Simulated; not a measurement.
# MnLu2Ge, a composed functional: a self-consistent calculation at fixed positions

Program: an electronic-structure code (development build), plane waves with its own PAW datasets. The cell is a known structure type with other elements put in, then strained and with its atoms displaced. It was generated, and needn't be a real material.

## Input

Lengths are in Å, energies in eV and positions fractional. Keys for the starting density, mixing and convergence are left out.

```yaml
crystal:
  lattice:
    - [0.027051, 3.42822, 3.412343]
    - [3.43971, 0.031043, 3.408351]
    - [3.480461, 3.46498, -0.009708]
  atoms:
    - { symbol: Mn, position: [0.042208, 0.993758, 0.02989] }
    - { symbol: Lu, position: [0.283918, 0.256543, 0.214851] }
    - { symbol: Lu, position: [0.748848, 0.734192, 0.76918] }
    - { symbol: Ge, position: [0.512851, 0.492776, 0.508538] }
kpoints:
  mp_grid: { grid: [5, 5, 5], shift: [0.0, 0.5, 0.0] }
magnetization:
  spin_polarized: false
scf:
  occupations: { method: methfessel_paxton, width: 0.1861 }
  lower_state_search: "off"
hamiltonian:
  pseudopotentials: { kind: paw }
  xc: { exchange: { rpbe: 0.5, rpw86: 0.5 }, correlation: pbe }
basis:
  ecutwfc: 420
```

## Result

- Free energy: -37774.2942 eV per cell, -9443.5736 eV per atom (its zero depends on the PAW datasets)
- Energy extrapolated to zero smearing: -37774.2954 eV per cell
- Valence electrons: 79
- k-points at the start of the run: 63
- Spin: not polarised

Electrons near each atom are the smooth valence density's integral over a sphere (radii in Å: Mn 1.40, Lu 1.40, Ge 1.40). The spheres may overlap, only waves up to 11 Å⁻¹ are summed, and the values aren't ionic charges.

| Atom | Electrons |
|---|---|
| Mn 1 | 14.38 |
| Lu 2 | 23.00 |
| Lu 3 | 22.98 |
| Ge 4 | 12.97 |

Long-wave Fourier components of the smooth valence density, as its integral over the cell times exp(-iG·r), in electrons:

| h k l | d, Å | Re | Im |
|---|---|---|---|
| 0 0 1 | 3.995 | 7.49 | -1.34 |
| 1 1 1 | 3.980 | 0.34 | -3.91 |
| 1 0 0 | 3.939 | -3.76 | -1.83 |
| 0 1 0 | 3.933 | -1.82 | -0.11 |
| 0 1 1 | 3.446 | -15.1 | -4.71 |
| 1 0 1 | 3.431 | -16.4 | -4.44 |
| 1 1 0 | 3.415 | -14.8 | -0.23 |
| 1 1 2 | 2.456 | 45.5 | -5.57 |
| 1 0 -1 | 2.431 | 45.6 | -5.30 |
| 0 1 -1 | 2.422 | 45.9 | 2.24 |
| 1 2 1 | 2.421 | 46.3 | -3.48 |
| 2 1 1 | 2.418 | 44.4 | -10.8 |
| 1 -1 0 | 2.408 | 46.1 | -7.62 |
| 0 1 2 | 2.089 | -7.05 | -3.00 |

This state isn't known to be the ground state.
